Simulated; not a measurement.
# Mn2As2Rb2, PBE0: a self-consistent calculation at fixed positions

Program: an electronic-structure code (development build), plane waves with its own PAW datasets. The cell is a known structure type with other elements put in, then strained and with its atoms displaced. It was generated, and needn't be a real material.

## Input

Lengths are in Å, energies in eV and positions fractional. Keys for the starting density, mixing and convergence are left out.

```yaml
crystal:
  lattice:
    - [4.320293, 0.068948, 0.016031]
    - [0.068948, 4.437979, -0.005425]
    - [0.029894, -0.010116, 8.038648]
  atoms:
    - { symbol: Mn, position: [0.012841, 0.976543, 0.006546], spin: 4.5 }
    - { symbol: Mn, position: [0.502604, 0.479388, 0.0197], spin: -4.5 }
    - { symbol: As, position: [0.017858, 0.492634, 0.185294] }
    - { symbol: As, position: [0.480584, 0.017905, 0.841152] }
    - { symbol: Rb, position: [0.021568, 0.482016, 0.626641] }
    - { symbol: Rb, position: [0.524047, 0.040075, 0.335128] }
kpoints:
  mp_grid: { grid: [4, 4, 3], shift: [0, 0, 0] }
magnetization:
  spin_polarized: true
scf:
  occupations: { method: fermi_dirac, width: 0.0842 }
hamiltonian:
  pseudopotentials: { kind: paw }
  xc: pbe0
basis:
  ecutwfc: 420
```

## Result

- Free energy: -24053.5076 eV per cell, -4008.9179 eV per atom (its zero depends on the PAW datasets)
- Energy extrapolated to zero smearing: -24053.5076 eV per cell
- Valence electrons: 78
- k-points at the start of the run: 26
- Spin: collinear
- Total spin moment of the cell: about 0.0 μB

Electrons near each atom are the smooth valence density's integral over a sphere (radii in Å: Mn 1.40, As 1.40, Rb 1.40). The spheres may overlap, only waves up to 11 Å⁻¹ are summed, and the values aren't ionic charges. The spin moments are the program's own, from other spheres that don't overlap.

| Atom | Electrons | Spin moment, μB |
|---|---|---|
| Mn 1 | 14.12 | 4.14 |
| Mn 2 | 14.14 | -4.17 |
| As 3 | 14.31 | 0.00 |
| As 4 | 14.27 | 0.00 |
| Rb 5 | 7.48 | 0.00 |
| Rb 6 | 7.53 | 0.00 |

Long-wave Fourier components of the smooth valence density, as its integral over the cell times exp(-iG·r), in electrons:

| h k l | d, Å | Re | Im |
|---|---|---|---|
| 0 0 1 | 8.039 | 31.9 | -4.57 |
| 0 1 0 | 4.436 | -0.26 | -3.94 |
| 1 0 0 | 4.319 | 0.00 | -3.58 |
| 0 0 2 | 4.019 | 7.25 | -2.35 |
| 0 1 -1 | 3.888 | 3.07 | -12.8 |
| 0 1 1 | 3.880 | 2.61 | 13.6 |
| 1 0 1 | 3.816 | -1.48 | -13.1 |
| 1 0 -1 | 3.792 | -3.84 | 9.15 |
| 1 1 0 | 3.144 | -8.34 | 4.33 |
| 1 -1 0 | 3.047 | -8.03 | -4.02 |
| 0 1 -2 | 2.982 | 0.27 | -24.2 |
| 0 1 2 | 2.975 | 2.16 | 27.1 |
| 1 0 2 | 2.953 | -1.47 | -21.8 |
| 1 1 1 | 2.932 | 17.8 | 0.57 |

This state isn't known to be the ground state.
